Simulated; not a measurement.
# Al4I2P4, a composed functional: a self-consistent calculation at fixed positions

Program: an electronic-structure code (development build), plane waves with its own PAW datasets. The cell is a known structure type with other elements put in, at an estimated volume. It was generated, and needn't be a real material.

## Input

Lengths are in Å, energies in eV and positions fractional. Keys for the starting density, mixing and convergence are left out.

```yaml
crystal:
  lattice:
    - [0.0, 0.0, 6.092492]
    - [6.446495, 0.0, 0.0]
    - [3.223248, 6.253749, -3.046246]
  atoms:
    - { symbol: Al, position: [0.3597, 0.83148, 0.7194] }
    - { symbol: Al, position: [0.6403, 0.16852, 0.2806] }
    - { symbol: Al, position: [0.1403, 0.55088, 0.2806] }
    - { symbol: Al, position: [0.8597, 0.44912, 0.7194] }
    - { symbol: I, position: [0.25, 0.0, 0.0] }
    - { symbol: I, position: [0.75, 0.0, 0.0] }
    - { symbol: P, position: [0.10649, 0.09359, 0.21298] }
    - { symbol: P, position: [0.89351, 0.90641, 0.78702] }
    - { symbol: P, position: [0.39351, 0.30657, 0.78702] }
    - { symbol: P, position: [0.60649, 0.69343, 0.21298] }
kpoints:
  mp_grid: { grid: [2, 2, 2], shift: [0, 0, 0] }
magnetization:
  spin_polarized: false
scf:
  occupations: { method: cold, width: 0.0336 }
hamiltonian:
  pseudopotentials: { kind: paw }
  xc: { preset: r2scan0, exx: 0.397 }
basis:
  ecutwfc: 500
```

## Result

The hybrid ran on the mesh above. Its free energy and density were then corrected to a 4×3×3 mesh, by adding the change that an r2SCAN run showed between the two meshes.

- Free energy: -20234.8625 eV per cell, -2023.4863 eV per atom (its zero depends on the PAW datasets)
- Valence electrons: 66
- k-points at the start of the run: 5
- Spin: not polarised

Electrons near each atom are the smooth valence density's integral over a sphere (radii in Å: Al 1.40, I 1.40, P 1.39). The spheres may overlap, only waves up to 11 Å⁻¹ are summed, and the values aren't ionic charges.

| Atom | Electrons |
|---|---|
| Al 1 | 1.60 |
| Al 2 | 1.60 |
| Al 3 | 1.60 |
| Al 4 | 1.60 |
| I 5 | 15.54 |
| I 6 | 15.54 |
| P 7 | 4.55 |
| P 8 | 4.55 |
| P 9 | 4.55 |
| P 10 | 4.55 |

Long-wave Fourier components of the smooth valence density, as its integral over the cell times exp(-iG·r), in electrons:

| h k l | d, Å | Re | Im |
|---|---|---|---|
| 0 0 1 | 6.254 | 31.4 | 0.00 |
| 0 1 0 | 5.730 | 30.5 | 0.00 |
| 0 1 1 | 5.730 | 30.5 | 0.00 |
| 1 1 1 | 3.614 | -5.94 | 0.00 |
| 1 1 -1 | 3.614 | 5.96 | 0.00 |
| 1 -1 0 | 3.614 | 5.94 | 0.00 |
| 1 -1 -2 | 3.614 | -5.96 | 0.00 |
| 0 1 2 | 3.501 | 22.0 | 0.00 |
| 0 1 -1 | 3.501 | 22.0 | 0.00 |
| 0 2 1 | 3.223 | 13.0 | 0.00 |
| 0 0 2 | 3.127 | 12.1 | 0.00 |
| 2 0 -1 | 3.046 | -11.5 | 0.00 |
| 0 2 0 | 2.865 | 18.0 | 0.00 |
| 0 2 2 | 2.865 | 18.0 | 0.00 |

This state isn't known to be the ground state.
